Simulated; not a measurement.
# Sb2La4, r2SCAN: a self-consistent calculation at fixed positions

Program: an electronic-structure code (development build), plane waves with its own PAW datasets. The cell matches entry 2106121 of the Crystallography Open Database, at 0.981 times its volume per atom.

## Input

Lengths are in Å, energies in eV and positions fractional. Keys for the starting density, mixing and convergence are left out.

```yaml
crystal:
  lattice:
    - [-2.29959946, 2.29959946, 8.99074338]
    - [2.29959946, -2.29959946, 8.99074338]
    - [2.29959946, 2.29959946, -8.99074338]
  atoms:
    - { symbol: Sb, position: [0.1377, 0.1377, 0.0] }
    - { symbol: Sb, position: [0.8623, 0.8623, 0.0] }
    - { symbol: La, position: [0.5, 0.0, 0.5] }
    - { symbol: La, position: [0.0, 0.5, 0.5] }
    - { symbol: La, position: [0.3203, 0.3203, 0.0] }
    - { symbol: La, position: [0.6797, 0.6797, 0.0] }
kpoints:
  mp_grid: { grid: [4, 4, 6], shift: [0.0, 0.0, 0.0] }
magnetization:
  spin_polarized: false
scf:
  occupations: { method: fermi_dirac }
  lower_state_search: "off"
hamiltonian:
  pseudopotentials: { kind: paw }
  xc: r2scan
basis:
  ecutwfc: 500
```

## Result

- Free energy: -38063.4500 eV per cell, -6343.9083 eV per atom (its zero depends on the PAW datasets)
- Energy extrapolated to zero smearing: -38063.3305 eV per cell
- Valence electrons: 74
- k-points at the start of the run: 34
- Spin: not polarised

Electrons near each atom are the smooth valence density's integral over a sphere (radii in Å: Sb 1.40, La 1.40). The spheres may overlap, only waves up to 11 Å⁻¹ are summed, and the values aren't ionic charges.

| Atom | Electrons |
|---|---|
| Sb 1 | 13.29 |
| Sb 2 | 13.29 |
| La 3 | 8.37 |
| La 4 | 8.37 |
| La 5 | 8.17 |
| La 6 | 8.17 |

Long-wave Fourier components of the smooth valence density, as its integral over the cell times exp(-iG·r), in electrons:

| h k l | d, Å | Re | Im |
|---|---|---|---|
| 1 1 -1 | 8.991 | 2.67 | 0.00 |
| 2 2 -2 | 4.495 | -11.2 | 0.00 |
| 0 1 0 | 4.456 | 9.32 | 0.00 |
| 0 1 -1 | 4.456 | 9.32 | 0.00 |
| 1 0 0 | 4.456 | 9.32 | 0.00 |
| 1 0 -1 | 4.456 | 9.32 | 0.00 |
| 1 2 -2 | 3.649 | -7.54 | 0.00 |
| 1 2 -1 | 3.649 | -7.54 | 0.00 |
| 2 1 -2 | 3.649 | -7.54 | 0.00 |
| 2 1 -1 | 3.649 | -7.54 | 0.00 |
| 0 0 1 | 3.252 | 19.1 | 0.00 |
| 1 -1 0 | 3.252 | 19.1 | 0.00 |
| 0 2 -1 | 3.058 | -16.1 | 0.00 |
| 1 1 0 | 3.058 | -16.1 | 0.00 |

This state isn't known to be the ground state.
